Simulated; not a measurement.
# AlZr3, r2SCAN: a self-consistent calculation at fixed positions

Program: an electronic-structure code (development build), plane waves with its own PAW datasets. The cell is strained, with displaced atoms. It was generated, and needn't be a real material.

## Input

Lengths are in Å, energies in eV and positions fractional. Keys for the starting density, mixing and convergence are left out.

```yaml
crystal:
  lattice:
    - [4.249685, -0.061781, -0.091306]
    - [-0.061781, 4.450263, 0.127377]
    - [-0.091306, 0.127377, 4.27875]
  atoms:
    - { symbol: Al, position: [0.988918, 0.022978, 0.97591] }
    - { symbol: Zr, position: [0.996165, 0.515916, 0.489713] }
    - { symbol: Zr, position: [0.478221, 0.986217, 0.506586] }
    - { symbol: Zr, position: [0.4472, 0.492473, 0.990009] }
kpoints:
  mp_grid: { grid: [4, 4, 4], shift: [0.0, 0.0, 0.0] }
magnetization:
  spin_polarized: false
scf:
  occupations: { method: gaussian, width: 0.0451 }
  lower_state_search: "off"
hamiltonian:
  pseudopotentials: { kind: paw }
  xc: r2scan
basis:
  ecutwfc: 500
```

## Result

- Free energy: -13126.2429 eV per cell, -3281.5607 eV per atom (its zero depends on the PAW datasets)
- Energy extrapolated to zero smearing: -13126.2407 eV per cell
- Valence electrons: 39
- k-points at the start of the run: 36
- Spin: not polarised

Electrons near each atom are the smooth valence density's integral over a sphere (radii in Å: Al 1.40, Zr 1.40). The spheres may overlap, only waves up to 11 Å⁻¹ are summed, and the values aren't ionic charges.

| Atom | Electrons |
|---|---|
| Al 1 | 2.23 |
| Zr 2 | 10.21 |
| Zr 3 | 10.17 |
| Zr 4 | 10.21 |

Long-wave Fourier components of the smooth valence density, as its integral over the cell times exp(-iG·r), in electrons:

| h k l | d, Å | Re | Im |
|---|---|---|---|
| 0 1 0 | 4.443 | -6.98 | 0.96 |
| 0 0 1 | 4.271 | -6.87 | 0.57 |
| 1 0 0 | 4.246 | -6.32 | -3.56 |
| 0 1 1 | 3.171 | -5.52 | -1.21 |
| 1 -1 0 | 3.111 | -5.69 | 0.81 |
| 1 0 -1 | 3.075 | -5.32 | -0.33 |
| 1 1 0 | 3.030 | -5.65 | 1.29 |
| 0 1 -1 | 2.994 | -5.40 | -1.78 |
| 1 0 1 | 2.950 | -4.85 | -2.06 |
| 1 -1 -1 | 2.604 | 14.8 | 1.82 |
| 1 1 1 | 2.482 | 13.2 | 2.73 |
| 1 1 -1 | 2.460 | 13.2 | 1.90 |
| 1 -1 1 | 2.434 | 13.0 | 2.39 |
| 0 2 0 | 2.222 | 11.3 | 0.22 |

This state isn't known to be the ground state.
